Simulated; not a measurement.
# Na2Nd2Cu4, PBE +U: a self-consistent calculation at fixed positions

Program: an electronic-structure code (development build), plane waves with its own PAW datasets. The cell is a known structure type with other elements put in, at an estimated volume. It was generated, and needn't be a real material.

## Input

Lengths are in Å, energies in eV and positions fractional. Keys for the starting density, mixing and convergence are left out.

```yaml
crystal:
  lattice:
    - [1.83561769, 3.17938236, 0.0]
    - [-1.83561769, 3.17938236, 0.0]
    - [0.0, -4.23916986, 12.93221536]
  atoms:
    - { symbol: Na, position: [0.0, 0.0, 0.0] }
    - { symbol: Na, position: [0.0, 0.0, 0.5] }
    - { symbol: Nd, position: [0.5, 0.5, 0.25], spin: 3.0 }
    - { symbol: Nd, position: [0.5, 0.5, 0.75], spin: -3.0 }
    - { symbol: Cu, position: [0.23958, 0.23958, 0.35937], spin: 1.0 }
    - { symbol: Cu, position: [0.23958, 0.23958, 0.85937], spin: -1.0 }
    - { symbol: Cu, position: [0.76042, 0.76042, 0.14063], spin: 1.0 }
    - { symbol: Cu, position: [0.76042, 0.76042, 0.64063], spin: -1.0 }
kpoints:
  mp_grid: { grid: [6, 6, 2], shift: [0.5, 0.5, 0.5] }
magnetization:
  spin_polarized: true
scf:
  occupations: { method: fermi_dirac }
hamiltonian:
  pseudopotentials: { kind: paw }
  xc: pbe
  hubbard:
    projectors: all-electron-ortho-atomic
    sites: [{ species: Nd, l: f, u_eff: 5.99 }]
basis:
  ecutwfc: 420
```

## Result

- Free energy: -44128.5138 eV per cell, -5516.0642 eV per atom (its zero depends on the PAW datasets)
- Energy extrapolated to zero smearing: -44128.4433 eV per cell
- Valence electrons: 122
- k-points at the start of the run: 36 (the crystal's symmetry wasn't imposed)
- Spin: collinear
- Total spin moment of the cell: about 0.0 μB

Electrons near each atom are the smooth valence density's integral over a sphere (radii in Å: Na 1.40, Nd 1.40, Cu 1.40). The spheres may overlap, only waves up to 11 Å⁻¹ are summed, and the values aren't ionic charges. The spin moments are the program's own, from other spheres that don't overlap.

| Atom | Electrons | Spin moment, μB |
|---|---|---|
| Na 1 | 8.43 | 0.00 |
| Na 2 | 8.43 | 0.00 |
| Nd 3 | 11.95 | 2.97 |
| Nd 4 | 11.95 | -2.97 |
| Cu 5 | 18.70 | 0.02 |
| Cu 6 | 18.70 | -0.02 |
| Cu 7 | 18.70 | 0.02 |
| Cu 8 | 18.70 | -0.02 |

Long-wave Fourier components of the smooth valence density, as its integral over the cell times exp(-iG·r), in electrons:

| h k l | d, Å | Re | Im |
|---|---|---|---|
| 0 0 2 | 6.466 | -20.6 | 0.00 |
| 0 0 4 | 3.233 | -27.5 | 0.00 |
| 0 1 0 | 3.138 | 3.80 | 0.00 |
| 1 0 0 | 3.138 | 3.80 | 0.00 |
| 1 1 -2 | 3.138 | 3.81 | 0.00 |
| 1 1 0 | 3.021 | -31.4 | 0.00 |
| 0 1 -2 | 3.021 | -31.4 | 0.00 |
| 1 0 -2 | 3.021 | -31.4 | 0.00 |
| 0 1 2 | 2.659 | 76.5 | 0.00 |
| 1 0 2 | 2.659 | 76.5 | 0.00 |
| 1 1 -4 | 2.659 | 76.5 | 0.00 |
| 1 1 2 | 2.459 | 19.4 | 0.00 |
| 0 1 -4 | 2.459 | 19.4 | 0.00 |
| 1 0 -4 | 2.459 | 19.4 | 0.00 |

This state isn't known to be the ground state. An open f shell has many self-consistent states, and a run often ends in a higher one.
